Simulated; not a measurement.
# Ce2C4B4, PBE: a self-consistent calculation at fixed positions

Program: an electronic-structure code (development build), plane waves with its own PAW datasets. The cell is strained, with displaced atoms. It was generated, and needn't be a real material.

## Input

Lengths are in Å, energies in eV and positions fractional. Keys for the starting density, mixing and convergence are left out.

```yaml
crystal:
  lattice:
    - [5.236854, 0.036522, 0.134633]
    - [0.036522, 5.228256, -0.009094]
    - [0.095919, -0.006479, 3.858285]
  atoms:
    - { symbol: Ce, position: [0.997338, 0.00028, 0.994662] }
    - { symbol: Ce, position: [0.498062, 0.500096, 0.004099] }
    - { symbol: C, position: [0.159702, 0.662178, 0.491668] }
    - { symbol: C, position: [0.340618, 0.164248, 0.508178] }
    - { symbol: C, position: [0.848283, 0.342822, 0.498164] }
    - { symbol: C, position: [0.669622, 0.847263, 0.493785] }
    - { symbol: B, position: [0.358068, 0.858163, 0.509685] }
    - { symbol: B, position: [0.130252, 0.357609, 0.494514] }
    - { symbol: B, position: [0.638567, 0.136867, 0.502634] }
    - { symbol: B, position: [0.861284, 0.642955, 0.493398] }
kpoints:
  mp_grid: { grid: [4, 4, 5], shift: [0.0, 0.5, 0.0] }
magnetization:
  spin_polarized: false
scf:
  occupations: { method: fermi_dirac }
  lower_state_search: "off"
hamiltonian:
  pseudopotentials: { kind: paw }
  xc: pbe
basis:
  ecutwfc: 420
```

## Result

- Free energy: -14782.3185 eV per cell, -1478.2319 eV per atom (its zero depends on the PAW datasets)
- Energy extrapolated to zero smearing: -14782.1548 eV per cell
- Valence electrons: 52
- k-points at the start of the run: 40
- Spin: not polarised

Electrons near each atom are the smooth valence density's integral over a sphere (radii in Å: Ce 1.40, C 1.06, B 1.15). The spheres may overlap, only waves up to 11 Å⁻¹ are summed, and the values aren't ionic charges.

| Atom | Electrons |
|---|---|
| Ce 1 | 9.46 |
| Ce 2 | 9.44 |
| C 3 | 4.41 |
| C 4 | 4.39 |
| C 5 | 4.44 |
| C 6 | 4.45 |
| B 7 | 3.91 |
| B 8 | 4.14 |
| B 9 | 4.00 |
| B 10 | 4.09 |

Long-wave Fourier components of the smooth valence density, as its integral over the cell times exp(-iG·r), in electrons:

| h k l | d, Å | Re | Im |
|---|---|---|---|
| 1 0 0 | 5.231 | 0.46 | 0.11 |
| 0 1 0 | 5.228 | 0.13 | -0.04 |
| 0 0 1 | 3.854 | -6.38 | -0.10 |
| 1 1 0 | 3.724 | 6.12 | 0.41 |
| 1 -1 0 | 3.672 | 6.14 | 0.30 |
| 1 0 1 | 3.181 | -0.17 | 0.00 |
| 0 1 -1 | 3.108 | -0.30 | -0.52 |
| 0 1 1 | 3.097 | 0.18 | 0.56 |
| 1 0 -1 | 3.031 | -0.49 | -0.06 |
| 1 1 1 | 2.724 | 12.4 | -0.03 |
| 1 -1 1 | 2.711 | 12.1 | 0.11 |
| 1 1 -1 | 2.635 | 11.3 | -0.13 |
| 2 0 0 | 2.616 | 2.55 | 0.39 |
| 0 2 0 | 2.614 | 2.43 | 0.16 |

This state isn't known to be the ground state.
